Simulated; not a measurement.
# Bi16Ti8, a composed functional: a self-consistent calculation at fixed positions

Program: an electronic-structure code (development build), plane waves with its own PAW datasets. The cell is strained, with displaced atoms. It was generated, and needn't be a real material.

## Input

Lengths are in Å, energies in eV and positions fractional. Keys for the starting density, mixing and convergence are left out.

```yaml
crystal:
  lattice:
    - [-8.804857, 5.259592, -0.026755]
    - [2.921869, -0.072484, 10.122459]
    - [2.872251, 5.15446, -0.023689]
  atoms:
    - { symbol: Bi, position: [0.031048, 0.090777, 0.220585] }
    - { symbol: Bi, position: [0.520621, 0.080994, 0.714556] }
    - { symbol: Bi, position: [0.097672, 0.406539, 0.137099] }
    - { symbol: Bi, position: [0.601992, 0.409715, 0.649356] }
    - { symbol: Bi, position: [0.475836, 0.910582, 0.274466] }
    - { symbol: Bi, position: [0.974019, 0.908552, 0.78656] }
    - { symbol: Bi, position: [0.396592, 0.58905, 0.367116] }
    - { symbol: Bi, position: [0.899801, 0.596855, 0.849504] }
    - { symbol: Bi, position: [0.22917, 0.251808, 0.699832] }
    - { symbol: Bi, position: [0.742005, 0.255652, 0.182887] }
    - { symbol: Bi, position: [0.381641, 0.246648, 0.193882] }
    - { symbol: Bi, position: [0.890398, 0.247692, 0.678683] }
    - { symbol: Bi, position: [0.270174, 0.748134, 0.823724] }
    - { symbol: Bi, position: [0.769844, 0.751972, 0.314642] }
    - { symbol: Bi, position: [0.097281, 0.756795, 0.306194] }
    - { symbol: Bi, position: [0.612181, 0.760182, 0.814333] }
    - { symbol: Ti, position: [0.259443, 0.997264, 0.00892] }
    - { symbol: Ti, position: [0.747293, 0.99316, 0.49257] }
    - { symbol: Ti, position: [0.374222, 0.504165, 0.867307] }
    - { symbol: Ti, position: [0.881042, 0.505082, 0.375451] }
    - { symbol: Ti, position: [0.240151, 0.003163, 0.507168] }
    - { symbol: Ti, position: [0.750887, 0.00598, 0.995872] }
    - { symbol: Ti, position: [0.127751, 0.498202, 0.629734] }
    - { symbol: Ti, position: [0.615607, 0.495786, 0.135408] }
kpoints:
  mp_grid: { grid: [2, 2, 3], shift: [0.5, 0.5, 0.5] }
magnetization:
  spin_polarized: false
scf:
  occupations: { method: fermi_dirac }
  lower_state_search: "off"
hamiltonian:
  pseudopotentials: { kind: paw }
  xc:
    exchange: { pbe: { weight: 1.0, kappa: 1.097, mu: 0.2321 } }
    correlation: lda
basis:
  ecutwfc: 420
```

## Result

- Free energy: -220640.3324 eV per cell, -9193.3472 eV per atom (its zero depends on the PAW datasets)
- Energy extrapolated to zero smearing: -220640.0625 eV per cell
- Valence electrons: 336
- k-points at the start of the run: 6
- Spin: not polarised

Electrons near each atom are the smooth valence density's integral over a sphere (radii in Å: Bi 1.40, Ti 1.40). The spheres may overlap, only waves up to 11 Å⁻¹ are summed, and the values aren't ionic charges.

| Atom | Electrons |
|---|---|
| Bi 1 | 12.92 |
| Bi 2 | 12.91 |
| Bi 3 | 12.92 |
| Bi 4 | 12.91 |
| Bi 5 | 12.91 |
| Bi 6 | 12.92 |
| Bi 7 | 12.94 |
| Bi 8 | 12.91 |
| Bi 9 | 12.93 |
| Bi 10 | 12.91 |
| Bi 11 | 12.92 |
| Bi 12 | 12.92 |
| Bi 13 | 12.92 |
| Bi 14 | 12.92 |
| Bi 15 | 12.93 |
| Bi 16 | 12.93 |
| Ti 17 | 10.82 |
| Ti 18 | 10.81 |
| Ti 19 | 10.79 |
| Ti 20 | 10.76 |
| Ti 21 | 10.79 |
| Ti 22 | 10.80 |
| Ti 23 | 10.78 |
| Ti 24 | 10.73 |

Long-wave Fourier components of the smooth valence density, as the integral over the cell of the density times exp(-iG·r), in electrons:

| h k l | d, Å | Re | Im |
|---|---|---|---|
| 0 1 0 | 10.121 | 2.13 | 1.07 |
| 1 0 0 | 9.926 | 2.25 | -1.05 |
| 1 -1 0 | 8.183 | 1.73 | 1.57 |
| 1 1 0 | 6.339 | -2.75 | -0.25 |
| 0 0 1 | 5.843 | 0.86 | 0.45 |
| 0 1 1 | 5.389 | 0.48 | -0.99 |
| 1 0 1 | 5.180 | 3.21 | -3.58 |
| 0 2 0 | 5.061 | 24.8 | 2.95 |
| 1 -2 0 | 5.048 | -2.09 | -0.60 |
| 2 -1 0 | 4.975 | -16.1 | -4.53 |
| 2 0 0 | 4.963 | -15.8 | 1.93 |
| 1 0 -1 | 4.902 | -9.80 | -0.66 |
| 1 -1 -1 | 4.892 | 15.5 | 1.58 |
| 0 1 -1 | 4.785 | 2.13 | 1.48 |

This state isn't known to be the ground state.
